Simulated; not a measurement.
# Zn2Si2Eu2, PBE: a self-consistent calculation at fixed positions

Program: an electronic-structure code (development build), plane waves with its own PAW datasets. The cell is strained, with displaced atoms. It was generated, and needn't be a real material.

## Input

Lengths are in Å, energies in eV and positions fractional. Keys for the starting density, mixing and convergence are left out.

```yaml
crystal:
  lattice:
    - [2.157364, 3.611082, -0.035802]
    - [-2.158139, 3.61153, 0.004415]
    - [-0.080548, -0.036293, 8.497199]
  atoms:
    - { symbol: Zn, position: [0.316927, 0.326005, 0.261619] }
    - { symbol: Zn, position: [0.700108, 0.690688, 0.759091] }
    - { symbol: Si, position: [0.323959, 0.264608, 0.72184] }
    - { symbol: Si, position: [0.621564, 0.672957, 0.228685] }
    - { symbol: Eu, position: [0.034625, 0.955387, 0.007305] }
    - { symbol: Eu, position: [0.038349, 0.046045, 0.515634] }
kpoints:
  mp_grid: { grid: [5, 5, 2], shift: [0.5, 0.5, 0.5] }
magnetization:
  spin_polarized: false
scf:
  occupations: { method: fermi_dirac }
  lower_state_search: "off"
hamiltonian:
  pseudopotentials: { kind: paw }
  xc: pbe
basis:
  ecutwfc: 420
```

## Result

- Free energy: -25431.2932 eV per cell, -4238.5489 eV per atom (its zero depends on the PAW datasets)
- Energy extrapolated to zero smearing: -25430.4219 eV per cell
- Valence electrons: 66
- k-points at the start of the run: 25
- Spin: not polarised

Electrons near each atom are the smooth valence density's integral over a sphere (radii in Å: Zn 1.40, Si 1.40, Eu 1.40). The spheres may overlap, only waves up to 11 Å⁻¹ are summed, and the values aren't ionic charges.

| Atom | Electrons |
|---|---|
| Zn 1 | 11.47 |
| Zn 2 | 11.54 |
| Si 3 | 3.53 |
| Si 4 | 3.34 |
| Eu 5 | 14.72 |
| Eu 6 | 14.81 |

Long-wave Fourier components of the smooth valence density, as its integral over the cell times exp(-iG·r), in electrons:

| h k l | d, Å | Re | Im |
|---|---|---|---|
| 0 0 1 | 8.496 | -0.28 | 0.81 |
| 0 0 2 | 4.248 | 0.68 | -2.39 |
| 0 1 0 | 3.705 | 13.1 | 0.08 |
| 1 0 0 | 3.704 | 13.2 | -5.23 |
| 1 1 0 | 3.611 | 5.79 | -4.38 |
| 1 0 -1 | 3.421 | 14.4 | -0.12 |
| 0 1 1 | 3.411 | -13.0 | 9.59 |
| 0 1 -1 | 3.381 | 13.1 | 5.53 |
| 1 0 1 | 3.370 | -14.0 | 3.61 |
| 1 1 -1 | 3.334 | -9.38 | 6.57 |
| 1 1 1 | 3.313 | 12.7 | 2.98 |
| 0 0 3 | 2.832 | 0.83 | 1.38 |
| 1 0 -2 | 2.821 | 24.7 | -1.23 |
| 0 1 2 | 2.808 | 23.9 | -3.58 |

This state isn't known to be the ground state.
